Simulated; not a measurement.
# Ti2Cl2O2, r2SCANh: a self-consistent calculation at fixed positions

Program: an electronic-structure code (development build), plane waves with its own PAW datasets. The cell is strained, with displaced atoms. It was generated, and needn't be a real material.

## Input

Lengths are in Å, energies in eV and positions fractional. Keys for the starting density, mixing and convergence are left out.

```yaml
crystal:
  lattice:
    - [3.896063, -0.052086, -0.155232]
    - [-0.046451, 3.45096, -0.018055]
    - [-0.328896, -0.042894, 8.051838]
  atoms:
    - { symbol: Ti, position: [0.048693, 0.518185, 0.122213] }
    - { symbol: Ti, position: [0.511665, 0.007195, 0.878451] }
    - { symbol: Cl, position: [0.032833, 0.981719, 0.315724] }
    - { symbol: Cl, position: [0.543156, 0.488528, 0.691155] }
    - { symbol: O, position: [0.041689, 0.994637, 0.962957] }
    - { symbol: O, position: [0.490663, 0.429565, 0.05522] }
kpoints:
  mp_grid: { grid: [3, 3, 1], shift: [0, 0, 0] }
magnetization:
  spin_polarized: false
scf:
  occupations: { method: fermi_dirac, width: 0.0321 }
hamiltonian:
  pseudopotentials: { kind: paw }
  xc: r2scanh
basis:
  ecutwfc: 500
```

## Result

The hybrid ran on the mesh above. Its free energy and density were then corrected to a 5×5×3 mesh, by adding the change that an r2SCAN run showed between the two meshes.

- Free energy: -8319.9795 eV per cell, -1386.6633 eV per atom (its zero depends on the PAW datasets)
- Valence electrons: 50
- k-points at the start of the run: 5
- Spin: not polarised

Electrons near each atom are the smooth valence density's integral over a sphere (radii in Å: Ti 1.40, Cl 1.28, O 0.95). The spheres may overlap, only waves up to 11 Å⁻¹ are summed, and the values aren't ionic charges.

| Atom | Electrons |
|---|---|
| Ti 1 | 11.33 |
| Ti 2 | 11.20 |
| Cl 3 | 6.35 |
| Cl 4 | 6.36 |
| O 5 | 5.77 |
| O 6 | 5.78 |

Long-wave Fourier components of the smooth valence density, as its integral over the cell times exp(-iG·r), in electrons:

| h k l | d, Å | Re | Im |
|---|---|---|---|
| 0 0 1 | 8.032 | 21.9 | -0.58 |
| 0 0 2 | 4.016 | 2.51 | -0.68 |
| 1 0 0 | 3.885 | -0.47 | -3.28 |
| 1 0 -1 | 3.614 | 3.38 | 13.2 |
| 0 1 0 | 3.450 | 0.52 | -1.21 |
| 1 0 1 | 3.392 | -4.10 | -18.1 |
| 0 1 -1 | 3.184 | -0.29 | -7.29 |
| 0 1 1 | 3.156 | 1.26 | 4.40 |
| 1 0 -2 | 2.912 | 1.75 | 2.93 |
| 1 0 2 | 2.686 | -0.72 | -5.80 |
| 0 0 3 | 2.677 | 1.97 | -1.22 |
| 0 1 -2 | 2.633 | 1.60 | -22.3 |
| 1 -1 0 | 2.616 | 0.24 | -3.20 |
| 0 1 2 | 2.601 | 0.50 | 19.4 |

This state isn't known to be the ground state.
